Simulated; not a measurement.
# YbCoTi5, PBE +U: a self-consistent calculation at fixed positions

Program: an electronic-structure code (development build), plane waves with its own PAW datasets. The cell is a known structure type with other elements put in, at an estimated volume. It was generated, and needn't be a real material.

## Input

Lengths are in Å, energies in eV and positions fractional. Keys for the starting density, mixing and convergence are left out.

```yaml
crystal:
  lattice:
    - [4.02625605, 0.0, 0.0]
    - [0.0, 4.02625605, 0.0]
    - [0.0, 0.0, 6.46411105]
  atoms:
    - { symbol: Yb, position: [0.0, 0.0, 0.0] }
    - { symbol: Co, position: [0.0, 0.0, 0.5] }
    - { symbol: Ti, position: [0.5, 0.5, 0.0] }
    - { symbol: Ti, position: [0.5, 0.0, 0.30735] }
    - { symbol: Ti, position: [0.0, 0.5, 0.30735] }
    - { symbol: Ti, position: [0.5, 0.0, 0.69265] }
    - { symbol: Ti, position: [0.0, 0.5, 0.69265] }
kpoints:
  mp_grid: { grid: [5, 5, 3], shift: [0.0, 0.0, 0.0] }
magnetization:
  spin_polarized: true
scf:
  occupations: { method: fermi_dirac }
hamiltonian:
  pseudopotentials: { kind: paw }
  xc: pbe
  hubbard:
    projectors: all-electron-ortho-atomic
    sites:
      - { species: Ti, l: d, u_eff: 6.99 }
      - { species: Yb, l: f, u_eff: 2.36 }
basis:
  ecutwfc: 420
```

## Result

- Free energy: -31386.7779 eV per cell, -4483.8254 eV per atom (its zero depends on the PAW datasets)
- Energy extrapolated to zero smearing: -31386.7212 eV per cell
- Valence electrons: 101
- k-points at the start of the run: 38 (the crystal's symmetry wasn't imposed)
- Spin: collinear
- Total spin moment of the cell: about -1.1 μB

Electrons near each atom are the smooth valence density's integral over a sphere (radii in Å: Yb 1.40, Co 1.39, Ti 1.40). The spheres may overlap, only waves up to 11 Å⁻¹ are summed, and the values aren't ionic charges. The spin moments are the program's own, from other spheres that don't overlap.

| Atom | Electrons | Spin moment, μB |
|---|---|---|
| Yb 1 | 22.72 | 0.03 |
| Co 2 | 17.67 | 0.06 |
| Ti 3 | 11.32 | -1.98 |
| Ti 4 | 11.42 | 1.64 |
| Ti 5 | 11.26 | -1.29 |
| Ti 6 | 11.26 | -1.29 |
| Ti 7 | 11.42 | 1.64 |

Long-wave Fourier components of the smooth valence density, as its integral over the cell times exp(-iG·r), in electrons:

| h k l | d, Å | Re | Im |
|---|---|---|---|
| 0 0 1 | 6.464 | 1.66 | 0.00 |
| 0 1 0 | 4.026 | 24.6 | 0.00 |
| 1 0 0 | 4.026 | 24.6 | 0.00 |
| 0 1 1 | 3.417 | -3.91 | -0.19 |
| 0 1 -1 | 3.417 | -3.92 | 0.17 |
| 1 0 1 | 3.417 | -3.92 | 0.17 |
| 1 0 -1 | 3.417 | -3.91 | -0.19 |
| 0 0 2 | 3.232 | 14.9 | 0.00 |
| 1 1 0 | 2.847 | 7.18 | -0.02 |
| 1 -1 0 | 2.847 | 7.23 | 0.00 |
| 1 1 1 | 2.606 | 19.0 | -0.01 |
| 1 1 -1 | 2.606 | 19.0 | -0.01 |
| 1 -1 1 | 2.606 | 19.0 | 0.00 |
| 1 -1 -1 | 2.606 | 19.0 | 0.00 |

This state isn't known to be the ground state.
